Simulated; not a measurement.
# Sn3Rh3Tm3, PBE: a self-consistent calculation at fixed positions

Program: an electronic-structure code (development build), plane waves with its own PAW datasets. The cell is strained, with displaced atoms. It was generated, and needn't be a real material.

## Input

Lengths are in Å, energies in eV and positions fractional. Keys for the starting density, mixing and convergence are left out.

```yaml
crystal:
  lattice:
    - [3.671097, 6.700542, -0.305106]
    - [-3.70453, 6.719845, -0.072525]
    - [-0.113868, -0.106742, 3.515633]
  atoms:
    - { symbol: Sn, position: [0.749915, 0.261864, 0.474024] }
    - { symbol: Sn, position: [0.245345, 0.005503, 0.493682] }
    - { symbol: Sn, position: [0.988334, 0.723452, 0.495665] }
    - { symbol: Rh, position: [0.320402, 0.355164, 0.514482] }
    - { symbol: Rh, position: [0.662761, 0.658624, 0.501289] }
    - { symbol: Tm, position: [0.408779, 0.5821, 0.021854] }
    - { symbol: Tm, position: [0.576822, 0.008862, 0.041297] }
    - { symbol: Tm, position: [0.975351, 0.434827, 0.991169] }
    - { symbol: Rh, position: [0.010884, 0.968695, 0.016491] }
kpoints:
  mp_grid: { grid: [3, 3, 5], shift: [0.5, 0.5, 0.0] }
magnetization:
  spin_polarized: false
scf:
  occupations: { method: fermi_dirac }
  lower_state_search: "off"
hamiltonian:
  pseudopotentials: { kind: paw }
  xc: pbe
basis:
  ecutwfc: 420
```

## Result

- Free energy: -76020.5698 eV per cell, -8446.7300 eV per atom (its zero depends on the PAW datasets)
- Energy extrapolated to zero smearing: -76020.0070 eV per cell
- Valence electrons: 162
- k-points at the start of the run: 23
- Spin: not polarised

Electrons near each atom are the smooth valence density's integral over a sphere (radii in Å: Sn 1.40, Rh 1.40, Tm 1.40). The spheres may overlap, only waves up to 11 Å⁻¹ are summed, and the values aren't ionic charges.

| Atom | Electrons |
|---|---|
| Sn 1 | 12.48 |
| Sn 2 | 12.47 |
| Sn 3 | 12.58 |
| Rh 4 | 16.36 |
| Rh 5 | 16.45 |
| Tm 6 | 21.11 |
| Tm 7 | 21.00 |
| Tm 8 | 21.16 |
| Rh 9 | 16.56 |

Long-wave Fourier components of the smooth valence density, as its integral over the cell times exp(-iG·r), in electrons:

| h k l | d, Å | Re | Im |
|---|---|---|---|
| 1 1 0 | 6.701 | -3.86 | 1.32 |
| 0 1 0 | 6.476 | -9.93 | 4.03 |
| 1 0 0 | 6.432 | -2.11 | 0.66 |
| 1 2 0 | 3.833 | 5.72 | 12.5 |
| 2 1 0 | 3.806 | 7.52 | -16.3 |
| 1 -1 0 | 3.682 | 2.09 | 6.57 |
| 0 0 1 | 3.506 | 11.0 | -8.01 |
| 2 2 0 | 3.351 | 20.8 | -0.30 |
| 0 2 0 | 3.238 | 31.0 | -1.01 |
| 2 0 0 | 3.216 | 21.8 | 4.33 |
| 1 0 -1 | 3.193 | -0.77 | -4.29 |
| 1 1 -1 | 3.184 | 1.77 | 5.18 |
| 0 1 1 | 3.120 | 5.22 | -2.57 |
| 0 1 -1 | 3.047 | 3.06 | 7.36 |

This state isn't known to be the ground state.
